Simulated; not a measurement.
# Bi2EuISO3, PBE: a self-consistent calculation at fixed positions

Program: an electronic-structure code (development build), plane waves with its own PAW datasets. The cell is a crystal's, with a point defect. It was generated, and needn't be a real material.

## Input

Lengths are in Å, energies in eV and positions fractional. Keys for the starting density, mixing and convergence are left out.

```yaml
crystal:
  lattice:
    - [3.969052, 0.016653, -0.018395]
    - [0.016653, 4.073487, -0.016408]
    - [-0.044826, -0.039983, 10.157703]
  atoms:
    - { symbol: Bi, position: [0.473158, 0.581022, 0.743385] }
    - { symbol: Bi, position: [0.506747, 0.530589, 0.258713] }
    - { symbol: Eu, position: [0.013751, 0.024068, 0.01007] }
    - { symbol: I, position: [0.003679, 0.926765, 0.522943] }
    - { symbol: S, position: [0.504824, 0.031133, 0.872691] }
    - { symbol: O, position: [0.033912, 0.527282, 0.866459] }
    - { symbol: O, position: [0.498335, 0.953038, 0.135236] }
    - { symbol: O, position: [0.983877, 0.518034, 0.145845] }
kpoints:
  mp_grid: { grid: [5, 5, 2], shift: [0.0, 0.5, 0.5] }
magnetization:
  spin_polarized: false
scf:
  occupations: { method: fermi_dirac }
  lower_state_search: "off"
hamiltonian:
  pseudopotentials: { kind: paw }
  xc: pbe
basis:
  ecutwfc: 420
```

## Result

- Free energy: -43672.1638 eV per cell, -5459.0205 eV per atom (its zero depends on the PAW datasets)
- Energy extrapolated to zero smearing: -43671.8109 eV per cell
- Valence electrons: 88
- k-points at the start of the run: 25
- Spin: not polarised

Electrons near each atom are the smooth valence density's integral over a sphere (radii in Å: Bi 1.40, Eu 1.40, I 1.40, S 1.32, O 0.95). The spheres may overlap, only waves up to 11 Å⁻¹ are summed, and the values aren't ionic charges.

| Atom | Electrons |
|---|---|
| Bi 1 | 12.94 |
| Bi 2 | 12.67 |
| Eu 3 | 15.00 |
| I 4 | 15.11 |
| S 5 | 5.90 |
| O 6 | 5.62 |
| O 7 | 5.65 |
| O 8 | 5.63 |

Long-wave Fourier components of the smooth valence density, as its integral over the cell times exp(-iG·r), in electrons:

| h k l | d, Å | Re | Im |
|---|---|---|---|
| 0 0 1 | 10.157 | 13.9 | 0.69 |
| 0 0 2 | 5.079 | 1.02 | -6.07 |
| 0 1 0 | 4.073 | 2.95 | 12.8 |
| 1 0 0 | 3.969 | 5.71 | -3.06 |
| 0 1 -1 | 3.791 | 3.28 | -6.95 |
| 0 1 1 | 3.770 | -1.34 | -4.84 |
| 1 0 -1 | 3.708 | -1.94 | -2.97 |
| 1 0 1 | 3.685 | 4.07 | 0.94 |
| 0 0 3 | 3.386 | -12.0 | 3.13 |
| 0 1 -2 | 3.190 | 32.6 | 2.95 |
| 0 1 2 | 3.165 | 38.3 | -8.72 |
| 1 0 -2 | 3.141 | 34.3 | 2.60 |
| 1 0 2 | 3.114 | 35.9 | -2.76 |
| 1 1 0 | 2.854 | 16.9 | -1.37 |

This state isn't known to be the ground state.
